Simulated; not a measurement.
# Sb4La2Au2, a composed functional: a self-consistent calculation at fixed positions

Program: an electronic-structure code (development build), plane waves with its own PAW datasets. The cell is a known structure type with other elements put in, then strained and with its atoms displaced. It was generated, and needn't be a real material.

## Input

Lengths are in Å, energies in eV and positions fractional. Keys for the starting density, mixing and convergence are left out.

```yaml
crystal:
  lattice:
    - [4.713382, 0.067123, 0.042739]
    - [0.067123, 4.419854, 0.004068]
    - [0.091857, 0.008744, 9.800937]
  atoms:
    - { symbol: Sb, position: [0.250663, 0.236184, 0.809638] }
    - { symbol: Sb, position: [0.736341, 0.715703, 0.182207] }
    - { symbol: La, position: [0.752099, 0.734209, 0.755363] }
    - { symbol: La, position: [0.249778, 0.222893, 0.242991] }
    - { symbol: Sb, position: [0.716626, 0.262464, 0.503869] }
    - { symbol: Sb, position: [0.288861, 0.721408, 0.506672] }
    - { symbol: Au, position: [0.742706, 0.256578, 0.993466] }
    - { symbol: Au, position: [0.248846, 0.77338, 0.007107] }
kpoints:
  mp_grid: { grid: [4, 4, 2], shift: [0.0, 0.0, 0.5] }
magnetization:
  spin_polarized: false
scf:
  occupations: { method: fermi_dirac }
  lower_state_search: "off"
hamiltonian:
  pseudopotentials: { kind: paw }
  xc:
    exchange: { pbe: { weight: 1.0, kappa: 1.128, mu: 0.1849 } }
    correlation: pbesol
basis:
  ecutwfc: 420
```

## Result

- Free energy: -64565.7994 eV per cell, -8070.7249 eV per atom (its zero depends on the PAW datasets)
- Energy extrapolated to zero smearing: -64565.7449 eV per cell
- Valence electrons: 120
- k-points at the start of the run: 16
- Spin: not polarised

Electrons near each atom are the smooth valence density's integral over a sphere (radii in Å: Sb 1.40, La 1.40, Au 1.40). The spheres may overlap, only waves up to 11 Å⁻¹ are summed, and the values aren't ionic charges.

| Atom | Electrons |
|---|---|
| Sb 1 | 13.16 |
| Sb 2 | 13.18 |
| La 3 | 8.26 |
| La 4 | 8.24 |
| Sb 5 | 13.12 |
| Sb 6 | 13.12 |
| Au 7 | 17.89 |
| Au 8 | 17.88 |

Long-wave Fourier components of the smooth valence density, as its integral over the cell times exp(-iG·r), in electrons:

| h k l | d, Å | Re | Im |
|---|---|---|---|
| 0 0 1 | 9.800 | 19.7 | 1.16 |
| 0 0 2 | 4.900 | 24.1 | -2.70 |
| 1 0 0 | 4.711 | -6.86 | 0.05 |
| 0 1 0 | 4.418 | -2.35 | -0.44 |
| 1 0 1 | 4.277 | 10.9 | 1.04 |
| 1 0 -1 | 4.216 | -2.86 | -0.38 |
| 0 1 1 | 4.030 | 12.7 | 1.51 |
| 0 1 -1 | 4.026 | -5.29 | -0.80 |
| 1 0 2 | 3.428 | 6.33 | 1.68 |
| 1 0 -2 | 3.365 | -14.9 | -0.04 |
| 0 1 2 | 3.284 | 14.5 | 2.42 |
| 0 1 -2 | 3.279 | -15.9 | -1.46 |
| 1 1 0 | 3.271 | 16.4 | -5.88 |
| 0 0 3 | 3.267 | -12.6 | 0.34 |

This state isn't known to be the ground state.
